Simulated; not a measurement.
# Zn2Cu4N8, r2SCAN: a self-consistent calculation at fixed positions

Program: an electronic-structure code (development build), plane waves with its own PAW datasets. The cell is a known structure type with other elements put in, at an estimated volume. It was generated, and needn't be a real material.

## Input

Lengths are in Å, energies in eV and positions fractional. Keys for the starting density, mixing and convergence are left out.

```yaml
crystal:
  lattice:
    - [0.0, 4.3327956, 4.3327956]
    - [4.3327956, 0.0, 4.3327956]
    - [4.3327956, 4.3327956, 0.0]
  atoms:
    - { symbol: Zn, position: [0.125, 0.125, 0.125] }
    - { symbol: Zn, position: [0.875, 0.875, 0.875] }
    - { symbol: Cu, position: [0.5, 0.5, 0.5] }
    - { symbol: Cu, position: [0.0, 0.5, 0.5] }
    - { symbol: Cu, position: [0.5, 0.5, 0.0] }
    - { symbol: Cu, position: [0.5, 0.0, 0.5] }
    - { symbol: "N", position: [0.2605, 0.2605, 0.2605] }
    - { symbol: "N", position: [0.2815, 0.7395, 0.7395] }
    - { symbol: "N", position: [0.2605, 0.2605, 0.7185] }
    - { symbol: "N", position: [0.7395, 0.2815, 0.7395] }
    - { symbol: "N", position: [0.7185, 0.2605, 0.2605] }
    - { symbol: "N", position: [0.7395, 0.7395, 0.7395] }
    - { symbol: "N", position: [0.2605, 0.7185, 0.2605] }
    - { symbol: "N", position: [0.7395, 0.7395, 0.2815] }
kpoints:
  mp_grid: { grid: [4, 4, 4], shift: [0.0, 0.0, 0.0] }
magnetization:
  spin_polarized: false
scf:
  occupations: { method: methfessel_paxton, width: 0.0113 }
  lower_state_search: "off"
hamiltonian:
  pseudopotentials: { kind: paw }
  xc: r2scan
basis:
  ecutwfc: 500
```

## Result

- Free energy: -36237.8156 eV per cell, -2588.4154 eV per atom (its zero depends on the PAW datasets)
- Energy extrapolated to zero smearing: -36237.8155 eV per cell
- Valence electrons: 140
- k-points at the start of the run: 8
- Spin: not polarised

Electrons near each atom are the smooth valence density's integral over a sphere (radii in Å: Zn 1.40, Cu 1.40, N 1.02). The spheres may overlap, only waves up to 11 Å⁻¹ are summed, and the values aren't ionic charges.

| Atom | Electrons |
|---|---|
| Zn 1 | 11.63 |
| Zn 2 | 11.63 |
| Cu 3 | 18.96 |
| Cu 4 | 18.96 |
| Cu 5 | 18.96 |
| Cu 6 | 18.96 |
| N 7 | 4.57 |
| N 8 | 4.57 |
| N 9 | 4.57 |
| N 10 | 4.57 |
| N 11 | 4.57 |
| N 12 | 4.57 |
| N 13 | 4.57 |
| N 14 | 4.57 |

Long-wave Fourier components of the smooth valence density, as its integral over the cell times exp(-iG·r), in electrons:

| h k l | d, Å | Re | Im |
|---|---|---|---|
| 0 0 1 | 5.003 | -22.8 | 0.00 |
| 0 1 0 | 5.003 | -22.8 | 0.00 |
| 1 0 0 | 5.003 | -22.8 | 0.00 |
| 1 1 1 | 5.003 | 22.8 | 0.00 |
| 0 1 -1 | 3.064 | 17.4 | 0.00 |
| 1 0 -1 | 3.064 | 17.4 | 0.00 |
| 1 1 2 | 3.064 | -17.4 | 0.00 |
| 1 2 1 | 3.064 | -17.4 | 0.00 |
| 1 -1 0 | 3.064 | 17.4 | 0.00 |
| 2 1 1 | 3.064 | -17.4 | 0.00 |
| 0 1 2 | 2.613 | -37.1 | 0.00 |
| 0 2 1 | 2.613 | -37.1 | 0.00 |
| 1 0 2 | 2.613 | -37.1 | 0.00 |
| 1 1 -1 | 2.613 | 37.1 | 0.00 |

This state isn't known to be the ground state.
